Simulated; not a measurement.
# Cs2MoCl6, PBE: a self-consistent calculation at fixed positions

Program: an electronic-structure code (development build), plane waves with its own PAW datasets. The cell is disordered. It was generated, and needn't be a real material.

## Input

Lengths are in Å, energies in eV and positions fractional. Keys for the starting density, mixing and convergence are left out.

```yaml
crystal:
  lattice:
    - [7.065669, 1.514607, 0.062444]
    - [0.104574, 6.171338, 1.157617]
    - [-1.049412, 1.570343, 7.275679]
  atoms:
    - { symbol: Cs, position: [0.21181, 0.616574, 0.350305] }
    - { symbol: Cs, position: [0.603865, 0.06258, 0.188338] }
    - { symbol: Mo, position: [0.973845, 0.228671, 0.86038] }
    - { symbol: Cl, position: [0.670102, 0.215103, 0.587754] }
    - { symbol: Cl, position: [0.732574, 0.60217, 0.024674] }
    - { symbol: Cl, position: [0.973134, 0.189323, 0.407624] }
    - { symbol: Cl, position: [0.543776, 0.760675, 0.671424] }
    - { symbol: Cl, position: [0.334084, 0.892863, 0.889064] }
    - { symbol: Cl, position: [0.248758, 0.547405, 0.836311] }
kpoints:
  mp_grid: { grid: [3, 3, 3], shift: [0.5, 0.5, 0.0] }
magnetization:
  spin_polarized: false
scf:
  occupations: { method: fermi_dirac }
  lower_state_search: "off"
hamiltonian:
  pseudopotentials: { kind: paw }
  xc: pbe
basis:
  ecutwfc: 420
```

## Result

- Free energy: -22775.0378 eV per cell, -2530.5598 eV per atom (its zero depends on the PAW datasets)
- Energy extrapolated to zero smearing: -22774.7760 eV per cell
- Valence electrons: 74
- k-points at the start of the run: 14
- Spin: not polarised

Electrons near each atom are the smooth valence density's integral over a sphere (radii in Å: Cs 1.40, Mo 1.40, Cl 1.28). The spheres may overlap, only waves up to 11 Å⁻¹ are summed, and the values aren't ionic charges.

| Atom | Electrons |
|---|---|
| Cs 1 | 6.68 |
| Cs 2 | 6.69 |
| Mo 3 | 11.89 |
| Cl 4 | 6.08 |
| Cl 5 | 6.07 |
| Cl 6 | 6.10 |
| Cl 7 | 6.09 |
| Cl 8 | 6.10 |
| Cl 9 | 6.10 |

Long-wave Fourier components of the smooth valence density, as the integral over the cell of the density times exp(-iG·r), in electrons:

| h k l | d, Å | Re | Im |
|---|---|---|---|
| 1 0 0 | 6.917 | 1.50 | 2.19 |
| 0 0 1 | 6.824 | 6.80 | 10.8 |
| 0 1 1 | 5.593 | 0.25 | 1.38 |
| 0 1 0 | 5.576 | 0.76 | -6.00 |
| 1 0 -1 | 5.392 | -0.97 | -1.56 |
| 1 1 0 | 5.087 | 7.79 | -11.4 |
| 1 1 1 | 4.640 | 7.20 | -6.10 |
| 1 0 1 | 4.456 | 4.38 | -0.52 |
| 1 -1 -1 | 4.106 | 10.3 | -3.18 |
| 1 -1 0 | 3.850 | -13.2 | 20.0 |
| 1 1 -1 | 3.681 | -16.9 | -11.7 |
| 0 1 2 | 3.658 | 3.94 | -4.83 |
| 0 1 -1 | 3.644 | -2.72 | 3.54 |
| 2 0 0 | 3.458 | 0.72 | -4.59 |

This state isn't known to be the ground state.
